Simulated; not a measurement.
# Ti2Ag2, a composed functional: a self-consistent calculation at fixed positions

Program: an electronic-structure code (development build), plane waves with its own PAW datasets. The cell is a known structure type with other elements put in, then strained and with its atoms displaced. It was generated, and needn't be a real material.

## Input

Lengths are in Å, energies in eV and positions fractional. Keys for the starting density, mixing and convergence are left out.

```yaml
crystal:
  lattice:
    - [2.794859, 0.052679, -0.009061]
    - [0.052679, 2.846905, -0.039571]
    - [-0.027937, -0.122012, 8.707408]
  atoms:
    - { symbol: Ti, position: [0.118566, 0.53548, 0.584587] }
    - { symbol: Ti, position: [0.529705, 0.003463, 0.405774] }
    - { symbol: Ag, position: [0.004927, 0.530959, 0.129427] }
    - { symbol: Ag, position: [0.554021, 0.017926, 0.861701] }
kpoints:
  mp_grid: { grid: [6, 6, 2], shift: [0.0, 0.0, 0.5] }
magnetization:
  spin_polarized: false
scf:
  occupations: { method: fermi_dirac }
  lower_state_search: "off"
hamiltonian:
  pseudopotentials: { kind: paw }
  xc: { exchange: { rpw86: 0.87, slater: 0.13 }, correlation: pbe }
basis:
  ecutwfc: 420
```

## Result

- Free energy: -20229.2951 eV per cell, -5057.3238 eV per atom (its zero depends on the PAW datasets)
- Energy extrapolated to zero smearing: -20229.2528 eV per cell
- Valence electrons: 62
- k-points at the start of the run: 36
- Spin: not polarised

Electrons near each atom are the smooth valence density's integral over a sphere (radii in Å: Ti 1.40, Ag 1.40). The spheres may overlap, only waves up to 11 Å⁻¹ are summed, and the values aren't ionic charges.

| Atom | Electrons |
|---|---|
| Ti 1 | 11.28 |
| Ti 2 | 11.28 |
| Ag 3 | 18.07 |
| Ag 4 | 18.07 |

Long-wave Fourier components of the smooth valence density, as its integral over the cell times exp(-iG·r), in electrons:

| h k l | d, Å | Re | Im |
|---|---|---|---|
| 0 0 1 | 8.705 | 5.03 | 0.09 |
| 0 0 2 | 4.352 | 4.70 | 0.30 |
| 0 0 3 | 2.902 | -18.6 | -1.55 |
| 0 1 0 | 2.845 | 0.32 | 2.38 |
| 1 0 0 | 2.793 | -1.02 | 0.23 |
| 0 1 -1 | 2.726 | -2.13 | -10.7 |
| 0 1 1 | 2.682 | 1.49 | 9.61 |
| 1 0 -1 | 2.664 | 2.35 | 15.6 |
| 1 0 1 | 2.655 | 1.84 | -5.49 |
| 0 1 -2 | 2.412 | -6.16 | -30.3 |
| 1 0 -2 | 2.357 | 9.02 | 26.5 |
| 0 1 2 | 2.352 | 2.63 | 30.9 |
| 1 0 2 | 2.345 | -7.12 | -30.6 |
| 0 0 4 | 2.176 | -24.6 | -2.82 |

This state isn't known to be the ground state.
